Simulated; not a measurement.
# Ag4Lu, PBE: a self-consistent calculation at fixed positions

Program: an electronic-structure code (development build), plane waves with its own PAW datasets. The cell is strained, with displaced atoms. It was generated, and needn't be a real material.

## Input

Lengths are in Å, energies in eV and positions fractional. Keys for the starting density, mixing and convergence are left out.

```yaml
crystal:
  lattice:
    - [0.06911, 0.073493, 4.126583]
    - [3.39871, -3.355639, 2.059776]
    - [3.260058, 3.286096, -1.948924]
  atoms:
    - { symbol: Ag, position: [0.38741, 0.795351, 0.548746] }
    - { symbol: Ag, position: [0.262135, 0.372438, 0.754721] }
    - { symbol: Ag, position: [0.514262, 0.246989, 0.382554] }
    - { symbol: Ag, position: [0.793868, 0.592793, 0.157536] }
    - { symbol: Lu, position: [0.925506, 0.043362, 0.992039] }
kpoints:
  mp_grid: { grid: [5, 4, 4], shift: [0.0, 0.0, 0.0] }
magnetization:
  spin_polarized: false
scf:
  occupations: { method: fermi_dirac }
  lower_state_search: "off"
hamiltonian:
  pseudopotentials: { kind: paw }
  xc: pbe
basis:
  ecutwfc: 420
```

## Result

- Free energy: -45094.1204 eV per cell, -9018.8241 eV per atom (its zero depends on the PAW datasets)
- Energy extrapolated to zero smearing: -45094.0908 eV per cell
- Valence electrons: 101
- k-points at the start of the run: 42
- Spin: not polarised

Electrons near each atom are the smooth valence density's integral over a sphere (radii in Å: Ag 1.40, Lu 1.40). The spheres may overlap, only waves up to 11 Å⁻¹ are summed, and the values aren't ionic charges.

| Atom | Electrons |
|---|---|
| Ag 1 | 18.14 |
| Ag 2 | 18.34 |
| Ag 3 | 18.35 |
| Ag 4 | 18.18 |
| Lu 5 | 23.00 |

Long-wave Fourier components of the smooth valence density, as its integral over the cell times exp(-iG·r), in electrons:

| h k l | d, Å | Re | Im |
|---|---|---|---|
| 0 1 0 | 4.777 | 0.59 | -8.98 |
| 0 0 1 | 4.675 | 3.16 | -2.25 |
| 1 0 0 | 3.571 | -5.31 | 0.08 |
| 1 1 0 | 3.559 | 5.15 | 6.17 |
| 1 1 -1 | 3.458 | 10.9 | -0.80 |
| 1 0 -1 | 3.453 | 10.7 | 20.2 |
| 0 1 -1 | 3.355 | 3.93 | -5.39 |
| 0 1 1 | 3.327 | 10.3 | -1.61 |
| 1 0 1 | 2.466 | 52.0 | 20.1 |
| 1 -1 0 | 2.458 | 12.4 | 2.01 |
| 1 1 1 | 2.456 | 1.58 | 2.00 |
| 1 2 0 | 2.447 | 56.9 | 0.65 |
| 1 2 -1 | 2.418 | 2.40 | -0.02 |
| 1 -1 -1 | 2.413 | 46.1 | 2.90 |

This state isn't known to be the ground state.
